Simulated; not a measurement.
# Ru4B4, r2SCAN: a self-consistent calculation at fixed positions

Program: an electronic-structure code (development build), plane waves with its own PAW datasets. The cell is a known structure type with other elements put in, at an estimated volume. It was generated, and needn't be a real material.

## Input

Lengths are in Å, energies in eV and positions fractional. Keys for the starting density, mixing and convergence are left out.

```yaml
crystal:
  lattice:
    - [4.25061458, 0.0, 0.0]
    - [0.0, 5.76292243, 0.0]
    - [0.0, 0.0, 3.08963954]
  atoms:
    - { symbol: Ru, position: [0.125, 0.18, 0.25] }
    - { symbol: Ru, position: [0.875, 0.82, 0.75] }
    - { symbol: Ru, position: [0.625, 0.32, 0.75] }
    - { symbol: Ru, position: [0.375, 0.68, 0.25] }
    - { symbol: B, position: [0.61, 0.04, 0.25] }
    - { symbol: B, position: [0.39, 0.96, 0.75] }
    - { symbol: B, position: [0.11, 0.46, 0.75] }
    - { symbol: B, position: [0.89, 0.54, 0.25] }
kpoints:
  mp_grid: { grid: [4, 3, 6], shift: [0.0, 0.5, 0.5] }
magnetization:
  spin_polarized: false
scf:
  occupations: { method: fermi_dirac }
  lower_state_search: "off"
hamiltonian:
  pseudopotentials: { kind: paw }
  xc: r2scan
basis:
  ecutwfc: 500
```

## Result

- Free energy: -24190.1857 eV per cell, -3023.7732 eV per atom (its zero depends on the PAW datasets)
- Energy extrapolated to zero smearing: -24190.0642 eV per cell
- Valence electrons: 76
- k-points at the start of the run: 18
- Spin: not polarised

Electrons near each atom are the smooth valence density's integral over a sphere (radii in Å: Ru 1.40, B 1.15). The spheres may overlap, only waves up to 11 Å⁻¹ are summed, and the values aren't ionic charges.

| Atom | Electrons |
|---|---|
| Ru 1 | 15.68 |
| Ru 2 | 15.68 |
| Ru 3 | 15.68 |
| Ru 4 | 15.68 |
| B 5 | 3.33 |
| B 6 | 3.33 |
| B 7 | 3.33 |
| B 8 | 3.33 |

Long-wave Fourier components of the smooth valence density, as the integral over the cell of the density times exp(-iG·r), in electrons:

| h k l | d, Å | Re | Im |
|---|---|---|---|
| 1 1 0 | 3.421 | 8.11 | 0.00 |
| 1 -1 0 | 3.421 | 8.11 | 0.00 |
| 0 2 0 | 2.881 | -19.3 | 0.00 |
| 1 0 1 | 2.499 | -20.1 | 0.00 |
| 1 0 -1 | 2.499 | 20.1 | 0.00 |
| 1 2 0 | 2.385 | -15.3 | 0.00 |
| 1 -2 0 | 2.385 | 15.3 | 0.00 |
| 1 1 1 | 2.293 | -17.6 | 0.00 |
| 1 1 -1 | 2.293 | 17.6 | 0.00 |
| 1 -1 1 | 2.293 | 17.6 | 0.00 |
| 1 -1 -1 | 2.293 | -17.6 | 0.00 |
| 2 0 0 | 2.125 | 0.44 | 0.00 |
| 0 2 1 | 2.107 | -20.5 | 0.00 |
| 0 2 -1 | 2.107 | 20.5 | 0.00 |

This state isn't known to be the ground state.
